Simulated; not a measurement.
# Ag4Zn2Si2S8, a composed functional: a self-consistent calculation at fixed positions

Program: an electronic-structure code (development build), plane waves with its own PAW datasets. The cell is a known structure type with other elements put in, then strained and with its atoms displaced. It was generated, and needn't be a real material.

## Input

Lengths are in Å, energies in eV and positions fractional. Keys for the starting density, mixing and convergence are left out.

```yaml
crystal:
  lattice:
    - [7.768413, 0.0485, -0.031474]
    - [0.041736, 6.816428, -0.008512]
    - [-0.025981, -0.008166, 6.444367]
  atoms:
    - { symbol: Ag, position: [0.23924, 0.140941, 0.337143] }
    - { symbol: Ag, position: [0.251482, 0.809645, 0.850257] }
    - { symbol: Ag, position: [0.732453, 0.176115, 0.388736] }
    - { symbol: Ag, position: [0.737858, 0.845977, 0.828948] }
    - { symbol: Zn, position: [0.028927, 0.351657, 0.801098] }
    - { symbol: Zn, position: [0.479769, 0.672349, 0.388512] }
    - { symbol: Si, position: [0.002166, 0.692791, 0.374374] }
    - { symbol: Si, position: [0.439172, 0.305805, 0.870743] }
    - { symbol: S, position: [0.031773, 0.32957, 0.482366] }
    - { symbol: S, position: [0.444025, 0.664734, 0.989112] }
    - { symbol: S, position: [0.013927, 0.654297, 0.028707] }
    - { symbol: S, position: [0.498573, 0.329713, 0.528385] }
    - { symbol: S, position: [0.290104, 0.167423, 0.995292] }
    - { symbol: S, position: [0.240571, 0.829604, 0.474333] }
    - { symbol: S, position: [0.752841, 0.161377, 0.962536] }
    - { symbol: S, position: [0.77206, 0.857088, 0.47153] }
kpoints:
  mp_grid: { grid: [3, 3, 3], shift: [0.0, 0.5, 0.5] }
magnetization:
  spin_polarized: false
scf:
  occupations: { method: fermi_dirac, width: 0.0356 }
  lower_state_search: "off"
hamiltonian:
  pseudopotentials: { kind: paw }
  xc: { exchange: r2scan, correlation: pbe }
basis:
  ecutwfc: 500
```

## Result

- Free energy: -45590.0005 eV per cell, -2849.3750 eV per atom (its zero depends on the PAW datasets)
- Energy extrapolated to zero smearing: -45590.0005 eV per cell
- Valence electrons: 156
- k-points at the start of the run: 14
- Spin: not polarised

Electrons near each atom are the smooth valence density's integral over a sphere (radii in Å: Ag 1.40, Zn 1.40, Si 1.40, S 1.32). The spheres may overlap, only waves up to 11 Å⁻¹ are summed, and the values aren't ionic charges.

| Atom | Electrons |
|---|---|
| Ag 1 | 18.44 |
| Ag 2 | 18.60 |
| Ag 3 | 18.26 |
| Ag 4 | 18.18 |
| Zn 5 | 11.28 |
| Zn 6 | 11.11 |
| Si 7 | 3.43 |
| Si 8 | 4.08 |
| S 9 | 5.61 |
| S 10 | 5.76 |
| S 11 | 5.44 |
| S 12 | 5.50 |
| S 13 | 6.01 |
| S 14 | 5.69 |
| S 15 | 5.30 |
| S 16 | 5.61 |

Long-wave Fourier components of the smooth valence density, as the integral over the cell of the density times exp(-iG·r), in electrons:

| h k l | d, Å | Re | Im |
|---|---|---|---|
| 1 0 0 | 7.768 | -2.18 | -7.83 |
| 0 1 0 | 6.816 | 21.6 | 1.65 |
| 0 0 1 | 6.444 | -8.40 | 6.04 |
| 1 1 0 | 5.155 | 1.46 | -6.70 |
| 1 -1 0 | 5.092 | -6.41 | 16.2 |
| 1 0 -1 | 4.979 | 10.1 | -16.0 |
| 1 0 1 | 4.940 | 2.20 | 2.56 |
| 0 1 -1 | 4.688 | 21.7 | 23.6 |
| 0 1 1 | 4.677 | -25.8 | 17.2 |
| 1 1 -1 | 4.040 | -2.65 | 10.7 |
| 1 1 1 | 4.011 | -12.3 | -3.40 |
| 1 -1 -1 | 4.002 | 6.88 | 4.95 |
| 1 -1 1 | 3.989 | -14.5 | -9.06 |
| 2 0 0 | 3.884 | -38.2 | -4.00 |

This state isn't known to be the ground state.
